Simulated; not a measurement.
# Rh3Ho3In3, PBE: a self-consistent calculation at fixed positions

Program: an electronic-structure code (development build), plane waves with its own PAW datasets. The cell is disordered. It was generated, and needn't be a real material.

## Input

Lengths are in Å, energies in eV and positions fractional. Keys for the starting density, mixing and convergence are left out.

```yaml
crystal:
  lattice:
    - [6.070348, 0.074596, 0.272583]
    - [-0.472115, 5.257477, 0.183432]
    - [1.710105, -0.040664, 6.553701]
  atoms:
    - { symbol: Rh, position: [0.245878, 0.390728, 0.251319] }
    - { symbol: Rh, position: [0.81201, 0.175731, 0.354265] }
    - { symbol: Ho, position: [0.740357, 0.022744, 0.82042] }
    - { symbol: Ho, position: [0.190542, 0.886228, 0.445034] }
    - { symbol: Ho, position: [0.690027, 0.670989, 0.225747] }
    - { symbol: In, position: [0.046922, 0.38749, 0.957275] }
    - { symbol: In, position: [0.361994, 0.43592, 0.598542] }
    - { symbol: In, position: [0.785442, 0.529328, 0.629693] }
    - { symbol: Rh, position: [0.244279, 0.955497, 0.859469] }
kpoints:
  mp_grid: { grid: [3, 4, 3], shift: [0.0, 0.0, 0.0] }
magnetization:
  spin_polarized: false
scf:
  occupations: { method: fermi_dirac }
  lower_state_search: "off"
hamiltonian:
  pseudopotentials: { kind: paw }
  xc: pbe
basis:
  ecutwfc: 420
```

## Result

- Free energy: -69952.8812 eV per cell, -7772.5424 eV per atom (its zero depends on the PAW datasets)
- Energy extrapolated to zero smearing: -69951.8178 eV per cell
- Valence electrons: 153
- k-points at the start of the run: 19
- Spin: not polarised

Electrons near each atom are the smooth valence density's integral over a sphere (radii in Å: Rh 1.40, Ho 1.40, In 1.40). The spheres may overlap, only waves up to 11 Å⁻¹ are summed, and the values aren't ionic charges.

| Atom | Electrons |
|---|---|
| Rh 1 | 16.21 |
| Rh 2 | 16.19 |
| Ho 3 | 19.04 |
| Ho 4 | 19.05 |
| Ho 5 | 19.07 |
| In 6 | 11.74 |
| In 7 | 11.72 |
| In 8 | 11.74 |
| Rh 9 | 16.06 |

Long-wave Fourier components of the smooth valence density, as its integral over the cell times exp(-iG·r), in electrons:

| h k l | d, Å | Re | Im |
|---|---|---|---|
| 0 0 1 | 6.468 | -12.6 | -5.72 |
| 1 0 0 | 5.787 | 11.3 | 1.20 |
| 0 1 0 | 5.265 | 3.45 | -2.65 |
| 1 0 1 | 5.136 | 3.24 | 4.12 |
| 0 1 1 | 4.142 | 6.91 | 16.2 |
| 1 -1 0 | 4.060 | 6.60 | 8.88 |
| 0 1 -1 | 4.027 | 3.50 | -22.8 |
| 1 0 -1 | 3.790 | 2.45 | 4.97 |
| 1 -1 1 | 3.769 | 6.58 | -0.26 |
| 1 1 0 | 3.747 | 4.26 | -8.30 |
| 1 1 1 | 3.590 | -32.3 | 2.87 |
| 1 0 2 | 3.266 | 18.9 | -9.61 |
| 0 0 2 | 3.234 | -19.1 | 26.7 |
| 1 -1 -1 | 3.183 | -9.03 | 30.0 |

This state isn't known to be the ground state.
